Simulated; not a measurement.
# La2Au2Ge2, PBE: a self-consistent calculation at fixed positions

Program: an electronic-structure code (development build), plane waves with its own PAW datasets. The cell is strained, with displaced atoms. It was generated, and needn't be a real material.

## Input

Lengths are in Å, energies in eV and positions fractional. Keys for the starting density, mixing and convergence are left out.

```yaml
crystal:
  lattice:
    - [4.449599, -0.027682, 0.032872]
    - [-2.248773, 3.933305, -0.02659]
    - [0.060118, -0.021443, 8.068457]
  atoms:
    - { symbol: La, position: [0.000307, 0.997192, 0.003166] }
    - { symbol: La, position: [0.991984, 0.983231, 0.51268] }
    - { symbol: Au, position: [0.347275, 0.669144, 0.242099] }
    - { symbol: Au, position: [0.675782, 0.356052, 0.747406] }
    - { symbol: Ge, position: [0.33578, 0.671441, 0.774846] }
    - { symbol: Ge, position: [0.67087, 0.337119, 0.276842] }
kpoints:
  mp_grid: { grid: [5, 5, 3], shift: [0.0, 0.0, 0.0] }
magnetization:
  spin_polarized: false
scf:
  occupations: { method: fermi_dirac }
  lower_state_search: "off"
hamiltonian:
  pseudopotentials: { kind: paw }
  xc: pbe
basis:
  ecutwfc: 420
```

## Result

- Free energy: -47394.0181 eV per cell, -7899.0030 eV per atom (its zero depends on the PAW datasets)
- Energy extrapolated to zero smearing: -47393.9893 eV per cell
- Valence electrons: 88
- k-points at the start of the run: 38
- Spin: not polarised

Electrons near each atom are the smooth valence density's integral over a sphere (radii in Å: La 1.40, Au 1.40, Ge 1.40). The spheres may overlap, only waves up to 11 Å⁻¹ are summed, and the values aren't ionic charges.

| Atom | Electrons |
|---|---|
| La 1 | 8.20 |
| La 2 | 8.19 |
| Au 3 | 17.97 |
| Au 4 | 18.00 |
| Ge 5 | 13.11 |
| Ge 6 | 13.06 |

Long-wave Fourier components of the smooth valence density, as the integral over the cell of the density times exp(-iG·r), in electrons:

| h k l | d, Å | Re | Im |
|---|---|---|---|
| 0 0 1 | 8.068 | 0.46 | 0.59 |
| 0 0 2 | 4.034 | -37.9 | 4.08 |
| 0 1 0 | 3.919 | -15.1 | 2.28 |
| 1 -1 0 | 3.890 | -11.9 | -0.58 |
| 1 0 0 | 3.849 | -13.9 | 1.55 |
| 0 1 -1 | 3.532 | -3.86 | 4.31 |
| 1 -1 1 | 3.525 | 5.86 | 4.31 |
| 0 1 1 | 3.518 | 3.86 | 2.35 |
| 1 0 1 | 3.488 | -4.77 | -2.47 |
| 1 -1 -1 | 3.483 | -6.02 | 3.62 |
| 1 0 -1 | 3.460 | 4.22 | -5.52 |
| 1 -1 2 | 2.822 | 26.3 | -3.29 |
| 0 1 -2 | 2.818 | 27.1 | 2.12 |
| 0 1 2 | 2.804 | 28.6 | -3.73 |

This state isn't known to be the ground state.
